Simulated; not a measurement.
# Ge4Lu4Au4, a composed functional: a self-consistent calculation at fixed positions

Program: an electronic-structure code (development build), plane waves with its own PAW datasets. The cell is strained, with displaced atoms. It was generated, and needn't be a real material.

## Input

Lengths are in Å, energies in eV and positions fractional. Keys for the starting density, mixing and convergence are left out.

```yaml
crystal:
  lattice:
    - [6.563627, 3.789889, 0.000345]
    - [-2.188701, 3.791318, -6.5e-05]
    - [4.376498, -0.000644, 7.112958]
  atoms:
    - { symbol: Ge, position: [0.01814, 0.665205, 0.290588] }
    - { symbol: Ge, position: [0.515665, 0.126045, 0.280248] }
    - { symbol: Ge, position: [0.428255, 0.905852, 0.793881] }
    - { symbol: Ge, position: [0.9317, 0.395041, 0.779264] }
    - { symbol: Lu, position: [0.994679, 0.972315, 0.997553] }
    - { symbol: Lu, position: [0.507999, 0.529306, 0.992044] }
    - { symbol: Lu, position: [0.241884, 0.769401, 0.489905] }
    - { symbol: Lu, position: [0.735828, 0.238358, 0.485155] }
    - { symbol: Au, position: [0.29896, 0.359741, 0.712691] }
    - { symbol: Au, position: [0.813085, 0.849793, 0.717032] }
    - { symbol: Au, position: [0.251902, 0.106356, 0.190786] }
    - { symbol: Au, position: [0.711377, 0.59297, 0.210061] }
kpoints:
  mp_grid: { grid: [3, 4, 3], shift: [0.0, 0.0, 0.0] }
magnetization:
  spin_polarized: false
scf:
  occupations: { method: fermi_dirac }
  lower_state_search: "off"
hamiltonian:
  pseudopotentials: { kind: paw }
  xc: { exchange: r2scan, correlation: pbesol }
basis:
  ecutwfc: 500
```

## Result

- Free energy: -128973.4738 eV per cell, -10747.7895 eV per atom (its zero depends on the PAW datasets)
- Energy extrapolated to zero smearing: -128973.4433 eV per cell
- Valence electrons: 232
- k-points at the start of the run: 19
- Spin: not polarised

Electrons near each atom are the smooth valence density's integral over a sphere (radii in Å: Ge 1.40, Lu 1.40, Au 1.40). The spheres may overlap, only waves up to 11 Å⁻¹ are summed, and the values aren't ionic charges.

| Atom | Electrons |
|---|---|
| Ge 1 | 13.14 |
| Ge 2 | 13.37 |
| Ge 3 | 13.19 |
| Ge 4 | 13.30 |
| Lu 5 | 22.83 |
| Lu 6 | 22.91 |
| Lu 7 | 22.86 |
| Lu 8 | 22.81 |
| Au 9 | 18.09 |
| Au 10 | 18.12 |
| Au 11 | 18.11 |
| Au 12 | 18.12 |

Long-wave Fourier components of the smooth valence density, as the integral over the cell of the density times exp(-iG·r), in electrons:

| h k l | d, Å | Re | Im |
|---|---|---|---|
| 0 0 1 | 7.113 | 3.32 | -1.27 |
| 1 0 1 | 6.689 | -1.05 | 5.54 |
| 1 0 0 | 6.689 | -3.64 | 0.36 |
| 0 1 -1 | 4.184 | -1.66 | 8.13 |
| 0 1 0 | 4.184 | 5.15 | 7.74 |
| 1 0 2 | 4.020 | -3.04 | -0.63 |
| 1 0 -1 | 4.020 | -2.84 | -4.49 |
| 1 1 0 | 3.791 | 25.7 | 0.26 |
| 1 -1 1 | 3.791 | 27.4 | 5.72 |
| 2 0 1 | 3.790 | 26.6 | 5.42 |
| 0 0 2 | 3.556 | -9.30 | 0.00 |
| 1 1 1 | 3.345 | -8.80 | -24.2 |
| 1 1 -1 | 3.345 | 5.79 | -19.0 |
| 1 -1 2 | 3.345 | -7.48 | -24.1 |

This state isn't known to be the ground state.
